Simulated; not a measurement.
# Pr2S4Rb2, r2SCAN: a self-consistent calculation at fixed positions

Program: an electronic-structure code (development build), plane waves with its own PAW datasets. The cell is a slab in vacuum. It was generated, and needn't be a real material.

## Input

Lengths are in Å, energies in eV and positions fractional. Keys for the starting density, mixing and convergence are left out.

```yaml
crystal:
  lattice:
    - [7.712809, 0.0, 0.0]
    - [1.090417, -3.970253, 0.0]
    - [0.0, 0.0, 16.752355]
  atoms:
    - { symbol: Pr, position: [0.421896, 0.085894, 0.178667], spin: 2.0 }
    - { symbol: Pr, position: [0.339825, 0.60268, 0.388467], spin: 2.0 }
    - { symbol: S, position: [0.644842, 0.487141, 0.122608], spin: 0.0 }
    - { symbol: S, position: [0.561863, 0.993265, 0.331156], spin: 0.0 }
    - { symbol: S, position: [0.28538, 0.179842, 0.029119], spin: 0.0 }
    - { symbol: S, position: [0.204195, 0.666672, 0.233352], spin: 0.0 }
    - { symbol: Rb, position: [0.971379, 0.815254, 0.079674], spin: 0.0 }
    - { symbol: Rb, position: [0.885015, 0.323513, 0.284121], spin: 0.0 }
kpoints:
  mp_grid: { grid: [3, 5, 1], shift: [0.0, 0.0, 0.0] }
magnetization:
  spin_polarized: true
scf:
  occupations: { method: fermi_dirac }
hamiltonian:
  pseudopotentials: { kind: paw }
  xc: r2scan
basis:
  ecutwfc: 500
```

## Result

- Free energy: -24087.8694 eV per cell, -3010.9837 eV per atom (its zero depends on the PAW datasets)
- Energy extrapolated to zero smearing: -24087.7833 eV per cell
- Valence electrons: 68
- k-points at the start of the run: 8
- Spin: collinear
- Total spin moment of the cell: about 4.0 μB

Electrons near each atom are the smooth valence density's integral over a sphere (radii in Å: Pr 1.40, S 1.32, Rb 1.40). The spheres may overlap, only waves up to 11 Å⁻¹ are summed, and the values aren't ionic charges. The spin moments are the program's own, from other spheres that don't overlap.

| Atom | Electrons | Spin moment, μB |
|---|---|---|
| Pr 1 | 10.42 | 1.83 |
| Pr 2 | 10.48 | 2.48 |
| S 3 | 5.30 | -0.16 |
| S 4 | 5.40 | -0.05 |
| S 5 | 5.12 | -0.54 |
| S 6 | 5.45 | -0.05 |
| Rb 7 | 7.50 | -0.01 |
| Rb 8 | 7.49 | 0.00 |

Long-wave Fourier components of the smooth valence density, as its integral over the cell times exp(-iG·r), in electrons:

| h k l | d, Å | Re | Im |
|---|---|---|---|
| 0 0 1 | 16.752 | 9.65 | -48.2 |
| 0 0 2 | 8.376 | -11.2 | -4.96 |
| 1 0 0 | 7.437 | -10.4 | -12.1 |
| 1 0 1 | 6.798 | -1.65 | 9.60 |
| 1 0 -1 | 6.798 | 10.6 | -7.28 |
| 0 0 3 | 5.584 | 4.44 | -8.91 |
| 1 0 2 | 5.561 | 6.75 | -5.51 |
| 1 0 -2 | 5.561 | -0.07 | 0.23 |
| 1 0 3 | 4.465 | 1.43 | 3.05 |
| 1 0 -3 | 4.465 | 7.78 | -3.77 |
| 0 0 4 | 4.188 | -7.45 | -4.11 |
| 0 1 0 | 3.970 | -0.10 | 0.39 |
| 1 1 0 | 3.966 | -0.01 | 3.45 |
| 0 1 1 | 3.863 | 6.13 | -2.60 |

This state isn't known to be the ground state. An open f shell has many self-consistent states, and a run often ends in a higher one.
